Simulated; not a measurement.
# Sn4Te4, PBE: a self-consistent calculation at fixed positions

Program: an electronic-structure code (development build), plane waves with its own PAW datasets. The cell is a crystal's, with a point defect. It was generated, and needn't be a real material.

## Input

Lengths are in Å, energies in eV and positions fractional. Keys for the starting density, mixing and convergence are left out.

```yaml
crystal:
  lattice:
    - [-3.253855, 6.515797, 3.256321]
    - [3.253949, -3.250569, 6.498078]
    - [3.261497, 3.260999, 0.001441]
  atoms:
    - { symbol: Sn, position: [0.271115, 0.3398, 0.869832] }
    - { symbol: Te, position: [0.268053, 0.868204, 0.394544] }
    - { symbol: Te, position: [0.728692, 0.108701, 0.63033] }
    - { symbol: Te, position: [0.76561, 0.638029, 0.0896] }
    - { symbol: Sn, position: [0.993831, 0.979911, 0.030792] }
    - { symbol: Sn, position: [0.011736, 0.51092, 0.471773] }
    - { symbol: Te, position: [0.537903, 0.760255, 0.701019] }
    - { symbol: Sn, position: [0.479446, 0.246786, 0.321601] }
kpoints:
  mp_grid: { grid: [3, 3, 4], shift: [0.5, 0.5, 0.0] }
magnetization:
  spin_polarized: false
scf:
  occupations: { method: fermi_dirac }
  lower_state_search: "off"
hamiltonian:
  pseudopotentials: { kind: paw }
  xc: pbe
basis:
  ecutwfc: 420
```

## Result

- Free energy: -52016.3062 eV per cell, -6502.0383 eV per atom (its zero depends on the PAW datasets)
- Energy extrapolated to zero smearing: -52016.2224 eV per cell
- Valence electrons: 120
- k-points at the start of the run: 19
- Spin: not polarised

Electrons near each atom are the smooth valence density's integral over a sphere (radii in Å: Sn 1.40, Te 1.40). The spheres may overlap, only waves up to 11 Å⁻¹ are summed, and the values aren't ionic charges.

| Atom | Electrons |
|---|---|
| Sn 1 | 12.13 |
| Te 2 | 13.99 |
| Te 3 | 14.01 |
| Te 4 | 14.00 |
| Sn 5 | 12.03 |
| Sn 6 | 11.99 |
| Te 7 | 13.95 |
| Sn 8 | 12.12 |

Long-wave Fourier components of the smooth valence density, as its integral over the cell times exp(-iG·r), in electrons:

| h k l | d, Å | Re | Im |
|---|---|---|---|
| 0 1 0 | 7.839 | 6.07 | 6.22 |
| 1 0 0 | 7.520 | -5.24 | 3.18 |
| 1 -1 0 | 5.973 | 2.86 | -2.84 |
| 1 1 0 | 5.007 | -9.46 | 3.25 |
| 1 0 1 | 4.410 | 4.14 | -2.42 |
| 0 0 1 | 4.409 | -8.62 | 0.82 |
| 0 1 1 | 3.931 | -1.23 | 3.51 |
| 1 -1 1 | 3.929 | 7.14 | -1.49 |
| 0 2 0 | 3.919 | -6.61 | 0.02 |
| 1 1 1 | 3.763 | -3.08 | -4.44 |
| 0 1 -1 | 3.761 | -4.77 | -0.81 |
| 2 0 0 | 3.760 | -3.60 | 0.97 |
| 1 -2 0 | 3.755 | -1.67 | 5.72 |
| 2 -1 0 | 3.647 | -6.92 | -2.12 |

This state isn't known to be the ground state.
